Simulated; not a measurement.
# V4Cl4O4, PBE: a self-consistent calculation at fixed positions

Program: an electronic-structure code (development build), plane waves with its own PAW datasets. The cell matches entry 2106692 of the Crystallography Open Database, at 1.019 times its volume per atom.

## Input

Lengths are in Å, energies in eV and positions fractional. Keys for the starting density, mixing and convergence are left out.

```yaml
crystal:
  lattice:
    - [3.80428467, 0.0, 7.96081792]
    - [0.0, 3.3212009, 0.0]
    - [3.80428467, 0.0, -7.96081792]
  atoms:
    - { symbol: V, position: [0.0574, 0.5, 0.9426], spin: 2.0 }
    - { symbol: V, position: [0.5574, 0.5, 0.4426], spin: 2.0 }
    - { symbol: V, position: [0.1926, 0.0, 0.3074], spin: 2.0 }
    - { symbol: V, position: [0.6926, 0.0, 0.8074], spin: 2.0 }
    - { symbol: Cl, position: [0.16395, 0.0, 0.83605] }
    - { symbol: Cl, position: [0.66395, 0.0, 0.33605] }
    - { symbol: Cl, position: [0.08605, 0.5, 0.41395] }
    - { symbol: Cl, position: [0.58605, 0.5, 0.91395] }
    - { symbol: O, position: [0.4771, 0.0, 0.5229] }
    - { symbol: O, position: [0.9771, 0.0, 0.0229] }
    - { symbol: O, position: [0.2729, 0.5, 0.2271] }
    - { symbol: O, position: [0.7729, 0.5, 0.7271] }
kpoints:
  mp_grid: { grid: [3, 5, 3], shift: [0.5, 0.0, 0.5] }
magnetization:
  spin_polarized: true
scf:
  occupations: { method: methfessel_paxton, width: 0.0124 }
hamiltonian:
  pseudopotentials: { kind: paw }
  xc: pbe
basis:
  ecutwfc: 420
```

## Result

- Free energy: -18248.9269 eV per cell, -1520.7439 eV per atom (its zero depends on the PAW datasets)
- Energy extrapolated to zero smearing: -18248.9268 eV per cell
- Valence electrons: 104
- k-points at the start of the run: 12
- Spin: collinear
- Total spin moment of the cell: about 8.0 μB

Electrons near each atom are the smooth valence density's integral over a sphere (radii in Å: V 1.40, Cl 1.28, O 0.95). The spheres may overlap, only waves up to 11 Å⁻¹ are summed, and the values aren't ionic charges. The spin moments are the program's own, from other spheres that don't overlap.

| Atom | Electrons | Spin moment, μB |
|---|---|---|
| V 1 | 12.53 | 1.52 |
| V 2 | 12.53 | 1.52 |
| V 3 | 12.53 | 1.52 |
| V 4 | 12.53 | 1.52 |
| Cl 5 | 6.26 | -0.01 |
| Cl 6 | 6.26 | -0.01 |
| Cl 7 | 6.26 | -0.01 |
| Cl 8 | 6.26 | -0.01 |
| O 9 | 5.74 | -0.02 |
| O 10 | 5.74 | -0.02 |
| O 11 | 5.74 | -0.02 |
| O 12 | 5.74 | -0.02 |

Long-wave Fourier components of the smooth valence density, as its integral over the cell times exp(-iG·r), in electrons:

| h k l | d, Å | Re | Im |
|---|---|---|---|
| 1 0 -1 | 7.961 | 46.0 | 0.00 |
| 2 0 -2 | 3.980 | 11.5 | 0.00 |
| 0 0 2 | 3.433 | 0.00 | 32.9 |
| 2 0 0 | 3.433 | 0.00 | -32.9 |
| 1 1 -1 | 3.065 | 0.00 | 14.4 |
| 1 -1 -1 | 3.065 | 0.00 | 14.4 |
| 1 0 -3 | 2.750 | 0.00 | -11.7 |
| 3 0 -1 | 2.750 | 0.00 | -11.7 |
| 3 0 -3 | 2.654 | 5.24 | 0.00 |
| 2 1 -2 | 2.550 | 0.00 | 46.3 |
| 2 -1 -2 | 2.550 | 0.00 | 46.3 |
| 1 1 1 | 2.502 | -2.93 | 0.00 |
| 1 -1 1 | 2.502 | -2.93 | 0.00 |
| 0 1 2 | 2.387 | -10.7 | 0.00 |

This state isn't known to be the ground state.
